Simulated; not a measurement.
# VF6Cs2Bi, r2SCAN: a self-consistent calculation at fixed positions

Program: an electronic-structure code (development build), plane waves with its own PAW datasets. The cell is a slab in vacuum. It was generated, and needn't be a real material.

## Input

Lengths are in Å, energies in eV and positions fractional. Keys for the starting density, mixing and convergence are left out.

```yaml
crystal:
  lattice:
    - [6.519398, 0.0, 0.0]
    - [-0.157768, -6.800835, 0.0]
    - [0.0, 0.0, 20.1363796]
  atoms:
    - { symbol: V, position: [0.416188, 0.620189, 0.57787844] }
    - { symbol: F, position: [0.881378, 0.107637, 0.42212156] }
    - { symbol: F, position: [0.616069, 0.801727, 0.56782108] }
    - { symbol: F, position: [0.392892, 0.601091, 0.46243195] }
    - { symbol: F, position: [0.17342, 0.382417, 0.56325984] }
    - { symbol: F, position: [0.602279, 0.391643, 0.5705978] }
    - { symbol: F, position: [0.192214, 0.809155, 0.56641266] }
    - { symbol: Cs, position: [0.417162, 0.109985, 0.45123052] }
    - { symbol: Cs, position: [0.887885, 0.601365, 0.45349932] }
    - { symbol: Bi, position: [0.901837, 0.100475, 0.56873447] }
kpoints:
  mp_grid: { grid: [3, 3, 1], shift: [0.0, 0.5, 0.0] }
magnetization:
  spin_polarized: false
scf:
  occupations: { method: fermi_dirac }
  lower_state_search: "off"
hamiltonian:
  pseudopotentials: { kind: paw }
  xc: r2scan
efield:
  axis: 3
  dipole_correction: true
  amplitude: -0.156
basis:
  ecutwfc: 500
```

## Result

- Free energy: -31561.9562 eV per cell, -3156.1956 eV per atom (its zero depends on the PAW datasets)
- Energy extrapolated to zero smearing: -31561.7352 eV per cell
- Valence electrons: 88
- k-points at the start of the run: 5
- Spin: not polarised

Electrons near each atom are the smooth valence density's integral over a sphere (radii in Å: V 1.40, F 0.96, Cs 1.40, Bi 1.40). The spheres may overlap, only waves up to 11 Å⁻¹ are summed, and the values aren't ionic charges.

| Atom | Electrons |
|---|---|
| V 1 | 12.32 |
| F 2 | 6.63 |
| F 3 | 6.75 |
| F 4 | 6.65 |
| F 5 | 6.66 |
| F 6 | 6.69 |
| F 7 | 6.69 |
| Cs 8 | 6.67 |
| Cs 9 | 6.67 |
| Bi 10 | 12.48 |

Long-wave Fourier components of the smooth valence density, as its integral over the cell times exp(-iG·r), in electrons:

| h k l | d, Å | Re | Im |
|---|---|---|---|
| 0 0 1 | 20.136 | -79.8 | 13.6 |
| 0 0 2 | 10.068 | 57.6 | -23.4 |
| 0 1 0 | 6.801 | -3.96 | 3.45 |
| 0 0 3 | 6.712 | -27.4 | 27.1 |
| 1 0 0 | 6.518 | -5.22 | -0.71 |
| 0 1 1 | 6.443 | 0.77 | -6.56 |
| 0 1 -1 | 6.443 | 7.29 | -0.26 |
| 1 0 1 | 6.201 | 7.35 | -2.23 |
| 1 0 -1 | 6.201 | 2.63 | 4.33 |
| 0 1 2 | 5.636 | 1.46 | 8.51 |
| 0 1 -2 | 5.636 | -9.66 | -2.12 |
| 1 0 2 | 5.471 | -8.35 | 3.58 |
| 1 0 -2 | 5.471 | -0.20 | -7.38 |
| 0 0 4 | 5.034 | -3.04 | -24.3 |

This state isn't known to be the ground state.
